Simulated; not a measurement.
# RbBr, PBE with spin-orbit coupling: a self-consistent calculation at fixed positions

Program: an electronic-structure code (development build), plane waves with its own PAW datasets. The cell is a known structure type with other elements put in, then strained and with its atoms displaced. It was generated, and needn't be a real material.

## Input

Lengths are in Å, energies in eV and positions fractional. Keys for the starting density, mixing and convergence are left out.

```yaml
crystal:
  lattice:
    - [4.233766, -0.072104, 0.031017]
    - [-0.072104, 4.239766, 0.037653]
    - [0.031017, 0.037653, 4.218372]
  atoms:
    - { symbol: Rb, position: [0.01067, 0.991084, 0.012842] }
    - { symbol: Br, position: [0.515044, 0.509355, 0.466478] }
kpoints:
  mp_grid: { grid: [4, 4, 4], shift: [0.0, 0.5, 0.0] }
magnetization:
  noncollinear: true
  spin_orbit: true
scf:
  occupations: { method: fermi_dirac }
hamiltonian:
  pseudopotentials: { kind: paw_fr }
  xc: pbe
basis:
  ecutwfc: 420
```

## Result

- Free energy: -6054.8150 eV per cell, -3027.4075 eV per atom (its zero depends on the PAW datasets)
- Energy extrapolated to zero smearing: -6054.8150 eV per cell
- Valence electrons: 16
- k-points at the start of the run: 32
- Spin: spinor wavefunctions, with every site's spin moment under 0.01 μB

Electrons near each atom are the smooth valence density's integral over a sphere (radii in Å: Rb 1.40, Br 1.40). The spheres may overlap, only waves up to 11 Å⁻¹ are summed, and the values aren't ionic charges.

| Atom | Electrons |
|---|---|
| Rb 1 | 7.44 |
| Br 2 | 6.08 |

Long-wave Fourier components of the smooth valence density, as its integral over the cell times exp(-iG·r), in electrons:

| h k l | d, Å | Re | Im |
|---|---|---|---|
| 0 1 0 | 4.237 | 1.15 | 0.60 |
| 1 0 0 | 4.232 | 1.16 | 0.05 |
| 0 0 1 | 4.218 | 1.24 | -1.45 |
| 1 -1 0 | 3.047 | 7.20 | -0.63 |
| 0 1 1 | 3.017 | 7.09 | 0.34 |
| 1 0 1 | 3.010 | 7.03 | -0.28 |
| 1 0 -1 | 2.965 | 6.79 | -0.80 |
| 0 1 -1 | 2.962 | 6.78 | -0.20 |
| 1 1 0 | 2.944 | 6.81 | -0.47 |
| 1 -1 -1 | 2.472 | 1.41 | 0.30 |
| 1 -1 1 | 2.467 | 1.32 | -0.93 |
| 1 1 1 | 2.441 | 1.34 | -0.38 |
| 1 1 -1 | 2.388 | 1.44 | 0.76 |
| 0 2 0 | 2.119 | 3.13 | 0.12 |

This state isn't known to be the ground state.
